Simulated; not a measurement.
# YNb5Sn6, r2SCAN: a self-consistent calculation at fixed positions

Program: an electronic-structure code (development build), plane waves with its own PAW datasets. The cell is a crystal's, with a point defect. It was generated, and needn't be a real material.

## Input

Lengths are in Å, energies in eV and positions fractional. Keys for the starting density, mixing and convergence are left out.

```yaml
crystal:
  lattice:
    - [2.70907, 5.025637, -0.032822]
    - [-2.935602, 5.156425, 0.004539]
    - [-0.061731, -0.026981, 9.663074]
  atoms:
    - { symbol: "Y", position: [0.976918, 0.020467, 0.493932] }
    - { symbol: Nb, position: [0.484896, 0.486076, 0.243811] }
    - { symbol: Nb, position: [0.498016, 0.994999, 0.251427] }
    - { symbol: Nb, position: [0.996581, 0.471752, 0.256923] }
    - { symbol: Nb, position: [0.01354, 0.504107, 0.754165] }
    - { symbol: Nb, position: [0.517871, 0.490619, 0.729396] }
    - { symbol: Sn, position: [0.03277, 0.972715, 0.159764] }
    - { symbol: Sn, position: [0.975589, 0.00967, 0.833387] }
    - { symbol: Sn, position: [0.701997, 0.661052, 0.999212] }
    - { symbol: Sn, position: [0.320151, 0.330236, 0.987489] }
    - { symbol: Sn, position: [0.655154, 0.698938, 0.500148] }
    - { symbol: Sn, position: [0.339883, 0.296085, 0.515307] }
kpoints:
  mp_grid: { grid: [4, 4, 2], shift: [0.0, 0.5, 0.5] }
magnetization:
  spin_polarized: false
scf:
  occupations: { method: methfessel_paxton, width: 0.0711 }
  lower_state_search: "off"
hamiltonian:
  pseudopotentials: { kind: paw }
  xc: r2scan
basis:
  ecutwfc: 500
```

## Result

- Free energy: -62910.7286 eV per cell, -5242.5607 eV per atom (its zero depends on the PAW datasets)
- Energy extrapolated to zero smearing: -62910.7287 eV per cell
- Valence electrons: 160
- k-points at the start of the run: 16
- Spin: not polarised

Electrons near each atom are the smooth valence density's integral over a sphere (radii in Å: Y 1.40, Nb 1.40, Sn 1.40). The spheres may overlap, only waves up to 11 Å⁻¹ are summed, and the values aren't ionic charges.

| Atom | Electrons |
|---|---|
| Y 1 | 8.80 |
| Nb 2 | 11.30 |
| Nb 3 | 11.37 |
| Nb 4 | 11.39 |
| Nb 5 | 11.31 |
| Nb 6 | 11.23 |
| Sn 7 | 12.38 |
| Sn 8 | 12.27 |
| Sn 9 | 12.34 |
| Sn 10 | 12.36 |
| Sn 11 | 12.47 |
| Sn 12 | 12.46 |

Long-wave Fourier components of the smooth valence density, as its integral over the cell times exp(-iG·r), in electrons:

| h k l | d, Å | Re | Im |
|---|---|---|---|
| 0 0 1 | 9.662 | 2.19 | -9.90 |
| 1 1 0 | 5.087 | -7.68 | 0.91 |
| 0 1 0 | 5.031 | -17.9 | -2.95 |
| 1 0 0 | 4.840 | -0.40 | 0.36 |
| 0 0 2 | 4.831 | -7.66 | -1.87 |
| 1 1 -1 | 4.513 | 6.97 | -6.72 |
| 1 1 1 | 4.490 | -0.49 | 9.53 |
| 0 1 1 | 4.478 | 1.95 | -8.66 |
| 0 1 -1 | 4.446 | -1.70 | 11.7 |
| 1 0 -1 | 4.353 | 10.9 | -9.43 |
| 1 0 1 | 4.303 | 5.46 | 7.50 |
| 1 1 -2 | 3.514 | -16.5 | 3.29 |
| 0 1 2 | 3.500 | 7.36 | 2.54 |
| 1 1 2 | 3.493 | -17.8 | -3.94 |

This state isn't known to be the ground state.
